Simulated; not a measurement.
# Cr2K2P4S14, r2SCAN: a self-consistent calculation at fixed positions

Program: an electronic-structure code (development build), plane waves with its own PAW datasets. The cell is a slab in vacuum. It was generated, and needn't be a real material.

## Input

Lengths are in Å, energies in eV and positions fractional. Keys for the starting density, mixing and convergence are left out.

```yaml
crystal:
  lattice:
    - [8.40661, 0.0, 0.0]
    - [0.694849, 6.434042, 0.0]
    - [0.0, 0.0, 22.468778]
  atoms:
    - { symbol: Cr, position: [0.040793, 0.014804, 0.199728] }
    - { symbol: Cr, position: [0.52049, 0.019004, 0.398035] }
    - { symbol: K, position: [0.046783, 0.492384, 0.020521] }
    - { symbol: K, position: [0.541055, 0.519712, 0.23098] }
    - { symbol: P, position: [0.714149, 0.92858, 0.129698] }
    - { symbol: P, position: [0.209239, 0.9209, 0.333979] }
    - { symbol: P, position: [0.338527, 0.080945, 0.124233] }
    - { symbol: P, position: [0.786923, 0.105832, 0.333332] }
    - { symbol: S, position: [0.683338, 0.783347, 0.054478] }
    - { symbol: S, position: [0.148174, 0.796211, 0.263406] }
    - { symbol: S, position: [0.3926, 0.242673, 0.056793] }
    - { symbol: S, position: [0.875105, 0.234395, 0.266828] }
    - { symbol: S, position: [0.201257, 0.819246, 0.115354] }
    - { symbol: S, position: [0.709743, 0.850549, 0.332801] }
    - { symbol: S, position: [0.851942, 0.167602, 0.117495] }
    - { symbol: S, position: [0.329188, 0.203812, 0.333034] }
    - { symbol: S, position: [0.874682, 0.725456, 0.18748] }
    - { symbol: S, position: [0.361705, 0.73597, 0.398363] }
    - { symbol: S, position: [0.176973, 0.304393, 0.177677] }
    - { symbol: S, position: [0.67854, 0.279545, 0.394396] }
    - { symbol: S, position: [0.518727, 0.017259, 0.185461] }
    - { symbol: S, position: [0.025994, 0.0192, 0.402917] }
kpoints:
  mp_grid: { grid: [2, 3, 1], shift: [0.5, 0.5, 0.0] }
magnetization:
  spin_polarized: false
scf:
  occupations: { method: fermi_dirac }
  lower_state_search: "off"
hamiltonian:
  pseudopotentials: { kind: paw }
  xc: r2scan
basis:
  ecutwfc: 500
```

## Result

- Free energy: -25573.5453 eV per cell, -1162.4339 eV per atom (its zero depends on the PAW datasets)
- Energy extrapolated to zero smearing: -25573.2477 eV per cell
- Valence electrons: 150
- k-points at the start of the run: 3
- Spin: not polarised

Electrons near each atom are the smooth valence density's integral over a sphere (radii in Å: Cr 1.40, K 1.40, P 1.39, S 1.32). The spheres may overlap, only waves up to 11 Å⁻¹ are summed, and the values aren't ionic charges.

| Atom | Electrons |
|---|---|
| Cr 1 | 13.52 |
| Cr 2 | 13.35 |
| K 3 | 7.78 |
| K 4 | 7.79 |
| P 5 | 5.46 |
| P 6 | 5.31 |
| P 7 | 5.43 |
| P 8 | 6.05 |
| S 9 | 5.46 |
| S 10 | 5.78 |
| S 11 | 5.52 |
| S 12 | 5.63 |
| S 13 | 5.30 |
| S 14 | 5.71 |
| S 15 | 5.42 |
| S 16 | 5.29 |
| S 17 | 5.31 |
| S 18 | 5.30 |
| S 19 | 5.31 |
| S 20 | 5.63 |
| S 21 | 5.60 |
| S 22 | 5.21 |

Long-wave Fourier components of the smooth valence density, as its integral over the cell times exp(-iG·r), in electrons:

| h k l | d, Å | Re | Im |
|---|---|---|---|
| 0 0 1 | 22.469 | 10.8 | -108 |
| 0 0 2 | 11.234 | -25.1 | -3.62 |
| 1 0 0 | 8.358 | 0.36 | -1.16 |
| 1 0 1 | 7.834 | 16.5 | -5.71 |
| 1 0 -1 | 7.834 | 17.0 | -1.47 |
| 0 0 3 | 7.490 | 3.74 | -23.8 |
| 1 0 2 | 6.706 | -13.1 | -19.1 |
| 1 0 -2 | 6.706 | -5.28 | 18.1 |
| 0 1 0 | 6.434 | 41.6 | -4.55 |
| 0 1 1 | 6.185 | -15.5 | -33.2 |
| 0 1 -1 | 6.185 | -9.21 | 35.7 |
| 0 0 4 | 5.617 | -21.4 | 10.5 |
| 0 1 2 | 5.583 | -10.3 | 7.25 |
| 0 1 -2 | 5.583 | -14.2 | -7.23 |

This state isn't known to be the ground state.
